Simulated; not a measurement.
# Sr2RuO4, a composed functional +U: a self-consistent calculation at fixed positions

Program: an electronic-structure code (development build), plane waves with its own PAW datasets. The cell is a slab in vacuum. It was generated, and needn't be a real material.

## Input

Lengths are in Å, energies in eV and positions fractional. Keys for the starting density, mixing and convergence are left out.

```yaml
crystal:
  lattice:
    - [3.768244, 0.0, 0.0]
    - [0.082116, 3.797133, 0.0]
    - [0.0, 0.0, 21.056551]
  atoms:
    - { symbol: Sr, position: [0.397628, 0.424611, 0.044] }
    - { symbol: Sr, position: [0.934085, 0.958252, 0.156613] }
    - { symbol: Ru, position: [0.419199, 0.438159, 0.247983] }
    - { symbol: O, position: [0.922653, 0.471216, 0.239585] }
    - { symbol: O, position: [0.418607, 0.917308, 0.243965] }
    - { symbol: O, position: [0.459254, 0.449935, 0.156774] }
    - { symbol: O, position: [0.934466, 0.938559, 0.052043] }
kpoints:
  mp_grid: { grid: [5, 5, 1], shift: [0.0, 0.5, 0.0] }
magnetization:
  spin_polarized: true
scf:
  occupations: { method: fermi_dirac, width: 0.131 }
hamiltonian:
  pseudopotentials: { kind: paw }
  xc:
    exchange: { pbe: { weight: 1.0, kappa: 1.008, mu: 0.1561 } }
    correlation: lda
  hubbard:
    projectors: all-electron-ortho-atomic
    sites: [{ species: Ru, l: d, u_eff: 0.82 }]
basis:
  ecutwfc: 420
```

## Result

- Free energy: -15267.5682 eV per cell, -2181.0812 eV per atom (its zero depends on the PAW datasets)
- Energy extrapolated to zero smearing: -15267.4784 eV per cell
- Valence electrons: 60
- k-points at the start of the run: 13
- Spin: collinear
- Total spin moment of the cell: about 0.3 μB

Electrons near each atom are the smooth valence density's integral over a sphere (radii in Å: Sr 1.40, Ru 1.40, O 0.95). The spheres may overlap, only waves up to 11 Å⁻¹ are summed, and the values aren't ionic charges. The spin moments are the program's own, from other spheres that don't overlap.

| Atom | Electrons | Spin moment, μB |
|---|---|---|
| Sr 1 | 8.08 | 0.00 |
| Sr 2 | 8.27 | 0.00 |
| Ru 3 | 16.09 | 0.16 |
| O 4 | 5.79 | 0.07 |
| O 5 | 5.79 | 0.02 |
| O 6 | 5.72 | 0.00 |
| O 7 | 5.64 | 0.00 |

Eigenvalues of the Hubbard occupation matrices (spin up; spin down):

- Ru 3 4d: 0.40 0.42 0.70 0.86 0.91; 0.39 0.42 0.63 0.80 0.84

Long-wave Fourier components of the smooth valence density, as its integral over the cell times exp(-iG·r), in electrons:

| h k l | d, Å | Re | Im |
|---|---|---|---|
| 0 0 1 | 21.057 | 24.6 | -45.5 |
| 0 0 2 | 10.528 | -20.3 | -24.1 |
| 0 0 3 | 7.019 | -7.36 | 11.9 |
| 0 0 4 | 5.264 | 19.7 | 0.08 |
| 0 0 5 | 4.211 | 6.78 | -22.3 |
| 0 1 0 | 3.797 | -10.3 | -3.37 |
| 1 0 0 | 3.767 | -8.99 | -5.80 |
| 0 1 1 | 3.737 | -2.95 | 9.29 |
| 0 1 -1 | 3.737 | 2.59 | -10.7 |
| 1 0 1 | 3.708 | -4.50 | 8.19 |
| 1 0 -1 | 3.708 | 5.22 | -9.73 |
| 0 1 2 | 3.572 | 9.52 | 1.71 |
| 0 1 -2 | 3.572 | 10.2 | 2.22 |
| 1 0 2 | 3.547 | 9.53 | 3.02 |

This state isn't known to be the ground state.
